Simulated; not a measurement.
# F6FeNb, r2SCAN +U: a self-consistent calculation at fixed positions

Program: an electronic-structure code (development build), plane waves with its own PAW datasets. The cell matches entry 1000244 of the Crystallography Open Database, at 1.030 times its volume per atom.

## Input

Lengths are in Å, energies in eV and positions fractional. Keys for the starting density, mixing and convergence are left out.

```yaml
crystal:
  lattice:
    - [2.72420575, 1.5728195, 4.76261789]
    - [-2.72420575, 1.5728195, 4.76261789]
    - [0.0, -3.145639, 4.76261789]
  atoms:
    - { symbol: F, position: [0.3557, 0.1713, 0.7379] }
    - { symbol: F, position: [0.7379, 0.3557, 0.1713] }
    - { symbol: F, position: [0.1713, 0.7379, 0.3557] }
    - { symbol: F, position: [0.6443, 0.8287, 0.2621] }
    - { symbol: F, position: [0.2621, 0.6443, 0.8287] }
    - { symbol: F, position: [0.8287, 0.2621, 0.6443] }
    - { symbol: Fe, position: [0.0, 0.0, 0.0] }
    - { symbol: Nb, position: [0.5, 0.5, 0.5] }
kpoints:
  mp_grid: { grid: [4, 4, 4], shift: [0.5, 0.5, 0.5] }
magnetization:
  spin_polarized: true
scf:
  occupations: { method: fermi_dirac, width: 0.0127 }
hamiltonian:
  pseudopotentials: { kind: paw }
  xc: r2scan
  hubbard:
    projectors: all-electron-ortho-atomic
    sites:
      - { species: Fe, l: d, u_eff: 4.23 }
      - { species: Nb, l: d, u_eff: 3.41 }
basis:
  ecutwfc: 500
```

## Result

- Free energy: -13910.5255 eV per cell, -1738.8157 eV per atom (its zero depends on the PAW datasets)
- Energy extrapolated to zero smearing: -13910.5255 eV per cell
- Valence electrons: 71
- k-points at the start of the run: 32 (the crystal's symmetry wasn't imposed)
- Spin: collinear
- Total spin moment of the cell: about 3.0 μB

Electrons near each atom are the smooth valence density's integral over a sphere (radii in Å: F 0.96, Fe 1.40, Nb 1.40). The spheres may overlap, only waves up to 11 Å⁻¹ are summed, and the values aren't ionic charges. The spin moments are the program's own, from other spheres that don't overlap.

| Atom | Electrons | Spin moment, μB |
|---|---|---|
| F 1 | 6.81 | 0.00 |
| F 2 | 6.80 | 0.01 |
| F 3 | 6.80 | 0.01 |
| F 4 | 6.81 | 0.00 |
| F 5 | 6.80 | 0.01 |
| F 6 | 6.80 | 0.01 |
| Fe 7 | 14.92 | 3.57 |
| Nb 8 | 12.11 | -0.47 |

Long-wave Fourier components of the smooth valence density, as its integral over the cell times exp(-iG·r), in electrons:

| h k l | d, Å | Re | Im |
|---|---|---|---|
| 1 1 1 | 4.763 | 0.46 | 0.00 |
| 0 1 0 | 4.481 | 1.43 | 0.00 |
| 1 0 0 | 4.481 | 1.41 | 0.00 |
| 0 0 1 | 4.481 | 1.36 | 0.00 |
| 0 1 1 | 3.937 | 29.3 | 0.00 |
| 1 0 1 | 3.937 | 29.3 | 0.00 |
| 1 1 0 | 3.937 | 29.3 | 0.00 |
| 1 2 1 | 2.848 | 10.3 | 0.00 |
| 2 1 1 | 2.848 | 10.3 | 0.00 |
| 1 1 2 | 2.848 | 10.4 | 0.00 |
| 1 -1 0 | 2.724 | 3.45 | 0.00 |
| 0 1 -1 | 2.724 | 3.57 | 0.00 |
| 1 0 -1 | 2.724 | 3.52 | 0.00 |
| 1 2 2 | 2.444 | 5.58 | 0.00 |

This state isn't known to be the ground state.
